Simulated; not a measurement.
# HoSe2Na, LDA: a self-consistent calculation at fixed positions

Program: an electronic-structure code (development build), plane waves with its own PAW datasets. The cell is a known structure type with other elements put in, then strained and with its atoms displaced. It was generated, and needn't be a real material.

## Input

Lengths are in Å, energies in eV and positions fractional. Keys for the starting density, mixing and convergence are left out.

```yaml
crystal:
  lattice:
    - [4.197141, 0.032401, -0.006033]
    - [-2.070511, 3.601773, -0.00678]
    - [-2.099368, 1.170754, 6.904709]
  atoms:
    - { symbol: Ho, position: [0.037576, 0.096031, 0.997206] }
    - { symbol: Se, position: [0.350634, 0.830164, 0.769179] }
    - { symbol: Se, position: [0.723229, 0.279699, 0.220408] }
    - { symbol: Na, position: [0.485769, 0.387347, 0.552421] }
kpoints:
  mp_grid: { grid: [5, 5, 3], shift: [0.5, 0.5, 0.5] }
magnetization:
  spin_polarized: false
scf:
  occupations: { method: fermi_dirac, width: 0.0905 }
  lower_state_search: "off"
hamiltonian:
  pseudopotentials: { kind: paw }
  xc: lda
basis:
  ecutwfc: 420
```

## Result

- Free energy: -23336.1401 eV per cell, -5834.0350 eV per atom (its zero depends on the PAW datasets)
- Energy extrapolated to zero smearing: -23335.8359 eV per cell
- Valence electrons: 62
- k-points at the start of the run: 38
- Spin: not polarised

Electrons near each atom are the smooth valence density's integral over a sphere (radii in Å: Ho 1.40, Se 1.40, Na 1.40). The spheres may overlap, only waves up to 11 Å⁻¹ are summed, and the values aren't ionic charges.

| Atom | Electrons |
|---|---|
| Ho 1 | 18.94 |
| Se 2 | 15.16 |
| Se 3 | 15.05 |
| Na 4 | 8.45 |

Long-wave Fourier components of the smooth valence density, as its integral over the cell times exp(-iG·r), in electrons:

| h k l | d, Å | Re | Im |
|---|---|---|---|
| 0 0 1 | 6.905 | 15.6 | 3.15 |
| 1 0 0 | 3.596 | -1.68 | -2.00 |
| 0 1 0 | 3.567 | 10.6 | -14.4 |
| 1 -1 -1 | 3.553 | 9.44 | 7.37 |
| 0 0 2 | 3.452 | -2.34 | -5.27 |
| 1 0 -1 | 3.452 | -1.61 | 5.22 |
| 0 1 1 | 3.409 | -2.72 | 1.39 |
| 1 -1 0 | 3.406 | -3.45 | -1.37 |
| 1 0 1 | 2.979 | 37.7 | -8.15 |
| 0 1 -1 | 2.973 | 34.5 | -10.2 |
| 1 -1 -2 | 2.959 | 40.9 | 5.66 |
| 1 0 -2 | 2.748 | 9.43 | -8.32 |
| 1 -1 1 | 2.720 | 0.23 | 8.79 |
| 0 1 2 | 2.718 | -4.56 | -4.63 |

This state isn't known to be the ground state.
